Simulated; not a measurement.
# Ba8F15, PBE: a self-consistent calculation at fixed positions

Program: an electronic-structure code (development build), plane waves with its own PAW datasets. The cell is a crystal's, with a point defect. It was generated, and needn't be a real material.

## Input

Lengths are in Å, energies in eV and positions fractional. Keys for the starting density, mixing and convergence are left out.

```yaml
crystal:
  lattice:
    - [0.0, 6.28042599, 6.28042599]
    - [6.28042599, 0.0, 6.28042599]
    - [6.28042599, 6.28042599, 0.0]
  atoms:
    - { symbol: Ba, position: [0.0, 0.0, 0.0], spin: 0.25 }
    - { symbol: Ba, position: [0.0, 0.0, 0.5], spin: 0.25 }
    - { symbol: Ba, position: [0.0, 0.5, 0.0], spin: 0.25 }
    - { symbol: Ba, position: [0.0, 0.5, 0.5] }
    - { symbol: Ba, position: [0.5, 0.0, 0.0], spin: 0.25 }
    - { symbol: Ba, position: [0.5, 0.0, 0.5] }
    - { symbol: Ba, position: [0.5, 0.5, 0.0] }
    - { symbol: Ba, position: [0.5, 0.5, 0.5] }
    - { symbol: F, position: [0.125, 0.125, 0.125] }
    - { symbol: F, position: [0.125, 0.125, 0.625] }
    - { symbol: F, position: [0.125, 0.625, 0.125] }
    - { symbol: F, position: [0.125, 0.625, 0.625] }
    - { symbol: F, position: [0.625, 0.125, 0.125] }
    - { symbol: F, position: [0.625, 0.125, 0.625] }
    - { symbol: F, position: [0.625, 0.625, 0.125] }
    - { symbol: F, position: [0.625, 0.625, 0.625] }
    - { symbol: F, position: [0.375, 0.375, 0.375] }
    - { symbol: F, position: [0.375, 0.375, 0.875] }
    - { symbol: F, position: [0.375, 0.875, 0.375] }
    - { symbol: F, position: [0.375, 0.875, 0.875] }
    - { symbol: F, position: [0.875, 0.375, 0.375] }
    - { symbol: F, position: [0.875, 0.375, 0.875] }
    - { symbol: F, position: [0.875, 0.875, 0.375] }
kpoints:
  mp_grid: { grid: [3, 3, 3], shift: [0.0, 0.0, 0.0] }
magnetization:
  spin_polarized: true
scf:
  occupations: { method: fermi_dirac }
hamiltonian:
  pseudopotentials: { kind: paw }
  xc: pbe
basis:
  ecutwfc: 420
```

## Result

- Free energy: -59767.2663 eV per cell, -2598.5768 eV per atom (its zero depends on the PAW datasets)
- Energy extrapolated to zero smearing: -59767.2601 eV per cell
- Valence electrons: 185
- k-points at the start of the run: 4
- Spin: collinear
- Total spin moment of the cell: about 0.9 μB

Electrons near each atom are the smooth valence density's integral over a sphere (radii in Å: Ba 1.40, F 0.96). The spheres may overlap, only waves up to 11 Å⁻¹ are summed, and the values aren't ionic charges. The spin moments are the program's own, from other spheres that don't overlap.

| Atom | Electrons | Spin moment, μB |
|---|---|---|
| Ba 1 | 7.34 | 0.03 |
| Ba 2 | 7.34 | 0.03 |
| Ba 3 | 7.34 | 0.03 |
| Ba 4 | 7.35 | 0.00 |
| Ba 5 | 7.34 | 0.03 |
| Ba 6 | 7.35 | 0.00 |
| Ba 7 | 7.35 | 0.00 |
| Ba 8 | 7.35 | 0.00 |
| F 9 | 6.69 | 0.02 |
| F 10 | 6.69 | 0.01 |
| F 11 | 6.69 | 0.01 |
| F 12 | 6.69 | 0.01 |
| F 13 | 6.69 | 0.01 |
| F 14 | 6.69 | 0.01 |
| F 15 | 6.69 | 0.01 |
| F 16 | 6.69 | 0.00 |
| F 17 | 6.69 | 0.00 |
| F 18 | 6.69 | 0.00 |
| F 19 | 6.69 | 0.00 |
| F 20 | 6.69 | 0.00 |
| F 21 | 6.69 | 0.00 |
| F 22 | 6.69 | 0.00 |
| F 23 | 6.69 | 0.00 |

Long-wave Fourier components of the smooth valence density, as its integral over the cell times exp(-iG·r), in electrons:

| h k l | d, Å | Re | Im |
|---|---|---|---|
| 0 0 1 | 7.252 | -4.76 | -4.75 |
| 0 1 0 | 7.252 | -4.76 | -4.75 |
| 1 0 0 | 7.252 | -4.76 | -4.75 |
| 1 1 1 | 7.252 | 4.76 | -4.75 |
| 0 1 1 | 6.280 | 0.00 | -6.64 |
| 1 0 1 | 6.280 | 0.00 | -6.64 |
| 1 1 0 | 6.280 | 0.00 | -6.64 |
| 0 1 -1 | 4.441 | -6.27 | 0.00 |
| 1 0 -1 | 4.441 | -6.27 | 0.00 |
| 1 1 2 | 4.441 | 6.27 | 0.00 |
| 1 2 1 | 4.441 | 6.27 | 0.00 |
| 1 -1 0 | 4.441 | -6.27 | 0.00 |
| 2 1 1 | 4.441 | 6.27 | 0.00 |
| 0 1 2 | 3.787 | 4.24 | -4.26 |

This state isn't known to be the ground state.
